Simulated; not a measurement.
# Sb2Rb4O6, a composed functional: a self-consistent calculation at fixed positions

Program: an electronic-structure code (development build), plane waves with its own PAW datasets. The cell is a known structure type with other elements put in, at an estimated volume. It was generated, and needn't be a real material.

## Input

Lengths are in Å, energies in eV and positions fractional. Keys for the starting density, mixing and convergence are left out.

```yaml
crystal:
  lattice:
    - [0.0, 6.501453, 0.0]
    - [5.638605, -3.250726, 0.0]
    - [0.0, 0.0, -7.514796]
  atoms:
    - { symbol: Sb, position: [0.34, 0.68, 0.648] }
    - { symbol: Sb, position: [0.66, 0.32, 0.352] }
    - { symbol: Rb, position: [0.666, 0.332, 0.875] }
    - { symbol: Rb, position: [0.334, 0.668, 0.125] }
    - { symbol: O, position: [0.766, 0.532, 0.546] }
    - { symbol: O, position: [0.234, 0.468, 0.454] }
    - { symbol: Rb, position: [0.0, 0.0, 0.5] }
    - { symbol: Rb, position: [0.0, 0.0, 0.0] }
    - { symbol: O, position: [0.19, 0.81, 0.781] }
    - { symbol: O, position: [0.38, 0.19, 0.219] }
    - { symbol: O, position: [0.81, 0.19, 0.219] }
    - { symbol: O, position: [0.62, 0.81, 0.781] }
kpoints:
  mp_grid: { grid: [3, 3, 3], shift: [0.0, 0.5, 0.0] }
magnetization:
  spin_polarized: false
scf:
  occupations: { method: cold, width: 0.0989 }
  lower_state_search: "off"
hamiltonian:
  pseudopotentials: { kind: paw }
  xc: { exchange: { slater: 0.77, pbe: 0.23 }, correlation: lyp }
basis:
  ecutwfc: 420
```

## Result

- Free energy: -28597.0328 eV per cell, -2383.0861 eV per atom (its zero depends on the PAW datasets)
- Energy extrapolated to zero smearing: -28597.0327 eV per cell
- Valence electrons: 102
- k-points at the start of the run: 10
- Spin: not polarised

Electrons near each atom are the smooth valence density's integral over a sphere (radii in Å: Sb 1.40, Rb 1.40, O 0.95). The spheres may overlap, only waves up to 11 Å⁻¹ are summed, and the values aren't ionic charges.

| Atom | Electrons |
|---|---|
| Sb 1 | 13.87 |
| Sb 2 | 13.87 |
| Rb 3 | 7.44 |
| Rb 4 | 7.44 |
| O 5 | 5.56 |
| O 6 | 5.56 |
| Rb 7 | 7.48 |
| Rb 8 | 7.48 |
| O 9 | 5.61 |
| O 10 | 5.61 |
| O 11 | 5.61 |
| O 12 | 5.61 |

Long-wave Fourier components of the smooth valence density, as its integral over the cell times exp(-iG·r), in electrons:

| h k l | d, Å | Re | Im |
|---|---|---|---|
| 0 0 1 | 7.515 | -11.9 | 0.00 |
| 0 1 0 | 5.639 | -6.06 | 0.00 |
| 1 0 0 | 5.633 | -9.37 | 0.00 |
| 1 -1 0 | 5.633 | -9.37 | 0.00 |
| 0 1 1 | 4.510 | -16.2 | 0.00 |
| 0 1 -1 | 4.510 | 42.8 | 0.00 |
| 1 0 1 | 4.507 | 8.11 | 0.00 |
| 1 0 -1 | 4.507 | -6.19 | 0.00 |
| 1 -1 1 | 4.507 | -6.19 | 0.00 |
| 1 -1 -1 | 4.507 | 8.11 | 0.00 |
| 0 0 2 | 3.757 | -5.40 | 0.00 |
| 1 1 0 | 3.254 | 34.9 | 0.00 |
| 1 -2 0 | 3.254 | 34.9 | 0.00 |
| 2 -1 0 | 3.251 | 29.1 | 0.00 |

This state isn't known to be the ground state.
